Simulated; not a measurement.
# Rh2Mn2N8, a composed functional: a self-consistent calculation at fixed positions

Program: an electronic-structure code (development build), plane waves with its own PAW datasets. The cell is disordered. It was generated, and needn't be a real material.

## Input

Lengths are in Å, energies in eV and positions fractional. Keys for the starting density, mixing and convergence are left out.

```yaml
crystal:
  lattice:
    - [5.589327, 0.403339, 0.525623]
    - [0.243084, 5.173429, -0.26527]
    - [1.065226, -1.023593, 5.071442]
  atoms:
    - { symbol: Rh, position: [0.019783, 0.619745, 0.878433] }
    - { symbol: Rh, position: [0.529832, 0.923771, 0.213067] }
    - { symbol: Mn, position: [0.204367, 0.111507, 0.937673] }
    - { symbol: Mn, position: [0.639815, 0.720189, 0.634192] }
    - { symbol: "N", position: [0.814046, 0.061061, 0.864647] }
    - { symbol: "N", position: [0.131405, 0.228973, 0.489017] }
    - { symbol: "N", position: [0.024157, 0.512088, 0.292315] }
    - { symbol: "N", position: [0.218787, 0.724101, 0.463935] }
    - { symbol: "N", position: [0.592107, 0.210071, 0.69913] }
    - { symbol: "N", position: [0.926171, 0.992339, 0.366603] }
    - { symbol: "N", position: [0.40859, 0.534145, 0.972541] }
    - { symbol: "N", position: [0.422699, 0.38459, 0.478402] }
kpoints:
  mp_grid: { grid: [4, 4, 4], shift: [0.0, 0.0, 0.0] }
magnetization:
  spin_polarized: false
scf:
  occupations: { method: fermi_dirac }
  lower_state_search: "off"
hamiltonian:
  pseudopotentials: { kind: paw }
  xc: { exchange: pbe, correlation: pbe }
basis:
  ecutwfc: 420
```

## Result

- Free energy: -23646.3326 eV per cell, -1970.5277 eV per atom (its zero depends on the PAW datasets)
- Energy extrapolated to zero smearing: -23646.0532 eV per cell
- Valence electrons: 104
- k-points at the start of the run: 36
- Spin: not polarised

Electrons near each atom are the smooth valence density's integral over a sphere (radii in Å: Rh 1.40, Mn 1.40, N 1.02). The spheres may overlap, only waves up to 11 Å⁻¹ are summed, and the values aren't ionic charges.

| Atom | Electrons |
|---|---|
| Rh 1 | 15.87 |
| Rh 2 | 15.87 |
| Mn 3 | 13.98 |
| Mn 4 | 14.06 |
| N 5 | 4.38 |
| N 6 | 4.36 |
| N 7 | 4.37 |
| N 8 | 4.34 |
| N 9 | 4.37 |
| N 10 | 4.28 |
| N 11 | 4.36 |
| N 12 | 4.38 |

Long-wave Fourier components of the smooth valence density, as its integral over the cell times exp(-iG·r), in electrons:

| h k l | d, Å | Re | Im |
|---|---|---|---|
| 1 0 0 | 5.311 | -1.94 | -5.66 |
| 0 1 0 | 4.951 | 7.16 | 13.3 |
| 0 0 1 | 4.879 | 5.91 | 9.28 |
| 1 0 1 | 4.331 | 6.18 | -2.13 |
| 0 1 -1 | 4.086 | 6.45 | 7.82 |
| 1 1 0 | 4.023 | -23.0 | -1.30 |
| 1 -1 1 | 3.417 | 2.92 | 3.31 |
| 1 -1 0 | 3.321 | 2.75 | 5.97 |
| 1 0 -1 | 3.137 | 12.2 | -16.1 |
| 1 1 1 | 3.123 | -7.38 | 2.89 |
| 1 1 -1 | 3.085 | -4.15 | -1.64 |
| 0 1 1 | 3.076 | 3.89 | -13.1 |
| 2 0 1 | 2.717 | 9.89 | -6.48 |
| 2 0 0 | 2.656 | 11.9 | -18.3 |

This state isn't known to be the ground state.
